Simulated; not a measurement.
# Se6CuSn, LDA with spin-orbit coupling: a self-consistent calculation at fixed positions

Program: an electronic-structure code (development build), plane waves with its own PAW datasets. The cell is a known structure type with other elements put in, then strained and with its atoms displaced. It was generated, and needn't be a real material.

## Input

Lengths are in Å, energies in eV and positions fractional. Keys for the starting density, mixing and convergence are left out.

```yaml
crystal:
  lattice:
    - [3.16941, 5.217116, 0.039449]
    - [-3.238783, 5.257168, -0.00322]
    - [-3.177341, 1.784519, 5.414452]
  atoms:
    - { symbol: Se, position: [0.43133, 0.534915, 0.278762] }
    - { symbol: Se, position: [0.025758, 0.167086, 0.260983] }
    - { symbol: Se, position: [0.815942, 0.774814, 0.248107] }
    - { symbol: Se, position: [0.583167, 0.421156, 0.773382] }
    - { symbol: Se, position: [0.976409, 0.838436, 0.747204] }
    - { symbol: Se, position: [0.186646, 0.221467, 0.761216] }
    - { symbol: Cu, position: [0.49431, 0.991753, 0.517487], spin: 1, spin_axis: [-0.48683, 0.27342, 0.8296] }
    - { symbol: Sn, position: [0.997165, 0.998746, 0.991535] }
kpoints:
  mp_grid: { grid: [4, 4, 4], shift: [0.0, 0.0, 0.0] }
magnetization:
  noncollinear: true
  spin_orbit: true
scf:
  occupations: { method: fermi_dirac }
hamiltonian:
  pseudopotentials: { kind: paw_fr }
  xc: lda
basis:
  ecutwfc: 420
```

## Result

- Free energy: -44731.6341 eV per cell, -5591.4543 eV per atom (its zero depends on the PAW datasets)
- Energy extrapolated to zero smearing: -44731.5188 eV per cell
- Valence electrons: 129
- k-points at the start of the run: 64
- Spin: spinor wavefunctions, with every site's spin moment under 0.01 μB

Electrons near each atom are the smooth valence density's integral over a sphere (radii in Å: Se 1.40, Cu 1.40, Sn 1.40). The spheres may overlap, only waves up to 11 Å⁻¹ are summed, and the values aren't ionic charges.

| Atom | Electrons |
|---|---|
| Se 1 | 14.79 |
| Se 2 | 14.82 |
| Se 3 | 15.00 |
| Se 4 | 14.93 |
| Se 5 | 14.98 |
| Se 6 | 15.06 |
| Cu 7 | 18.06 |
| Sn 8 | 13.29 |

Long-wave Fourier components of the smooth valence density, as its integral over the cell times exp(-iG·r), in electrons:

| h k l | d, Å | Re | Im |
|---|---|---|---|
| 0 0 1 | 5.429 | -6.23 | 2.59 |
| 0 1 1 | 5.196 | 7.32 | 1.99 |
| 1 0 0 | 5.179 | 7.77 | 0.42 |
| 1 1 0 | 4.975 | 8.32 | 0.98 |
| 0 1 0 | 4.574 | 20.7 | -2.65 |
| 1 0 -1 | 4.489 | 18.5 | 3.04 |
| 1 1 1 | 4.419 | 18.3 | 1.15 |
| 1 0 1 | 3.283 | 30.6 | 1.00 |
| 0 1 2 | 3.260 | 32.3 | -4.72 |
| 1 -1 -1 | 3.204 | -5.15 | 0.77 |
| 1 1 -1 | 3.204 | 27.7 | 1.50 |
| 1 2 1 | 3.082 | -5.24 | 2.86 |
| 2 1 0 | 3.049 | -8.57 | 1.29 |
| 0 1 -1 | 2.812 | -15.8 | -5.36 |

This state isn't known to be the ground state.
